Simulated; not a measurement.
# SrB6, PBE: a self-consistent calculation at fixed positions

Program: an electronic-structure code (development build), plane waves with its own PAW datasets. The cell is strained, with displaced atoms. It was generated, and needn't be a real material.

## Input

Lengths are in Å, energies in eV and positions fractional. Keys for the starting density, mixing and convergence are left out.

```yaml
crystal:
  lattice:
    - [4.203123, -0.148234, 0.015]
    - [-0.148234, 4.301654, -0.08177]
    - [0.015, -0.08177, 4.281906]
  atoms:
    - { symbol: Sr, position: [0.03273, 0.022521, 0.051283] }
    - { symbol: B, position: [0.435373, 0.514249, 0.186749] }
    - { symbol: B, position: [0.541904, 0.481584, 0.753376] }
    - { symbol: B, position: [0.174286, 0.49964, 0.482517] }
    - { symbol: B, position: [0.788501, 0.511784, 0.49488] }
    - { symbol: B, position: [0.498171, 0.242684, 0.526008] }
    - { symbol: B, position: [0.52888, 0.803335, 0.487139] }
kpoints:
  mp_grid: { grid: [4, 4, 4], shift: [0.0, 0.0, 0.5] }
magnetization:
  spin_polarized: false
scf:
  occupations: { method: gaussian, width: 0.0105 }
  lower_state_search: "off"
hamiltonian:
  pseudopotentials: { kind: paw }
  xc: pbe
basis:
  ecutwfc: 420
```

## Result

- Free energy: -4479.3613 eV per cell, -639.9088 eV per atom (its zero depends on the PAW datasets)
- Energy extrapolated to zero smearing: -4479.3613 eV per cell
- Valence electrons: 28
- k-points at the start of the run: 32
- Spin: not polarised

Electrons near each atom are the smooth valence density's integral over a sphere (radii in Å: Sr 1.40, B 1.15). The spheres may overlap, only waves up to 11 Å⁻¹ are summed, and the values aren't ionic charges.

| Atom | Electrons |
|---|---|
| Sr 1 | 8.07 |
| B 2 | 3.21 |
| B 3 | 3.85 |
| B 4 | 3.42 |
| B 5 | 3.85 |
| B 6 | 3.76 |
| B 7 | 3.23 |

Long-wave Fourier components of the smooth valence density, as its integral over the cell times exp(-iG·r), in electrons:

| h k l | d, Å | Re | Im |
|---|---|---|---|
| 0 1 0 | 4.292 | -1.19 | -0.97 |
| 0 0 1 | 4.279 | -1.37 | -2.03 |
| 1 0 0 | 4.196 | -0.35 | -1.07 |
| 1 -1 0 | 3.110 | 6.31 | -0.43 |
| 0 1 -1 | 3.089 | 5.91 | 0.86 |
| 1 0 1 | 3.004 | 4.33 | -3.46 |
| 1 0 -1 | 2.988 | 6.74 | 0.37 |
| 0 1 1 | 2.975 | 6.41 | -1.98 |
| 1 1 0 | 2.901 | 4.95 | -1.13 |
| 1 -1 1 | 2.554 | 6.12 | -0.73 |
| 1 -1 -1 | 2.479 | 3.44 | 1.04 |
| 1 1 -1 | 2.426 | 4.83 | -0.29 |
| 1 1 1 | 2.377 | 4.39 | -1.71 |
| 0 2 0 | 2.146 | 4.02 | -0.36 |

This state isn't known to be the ground state.
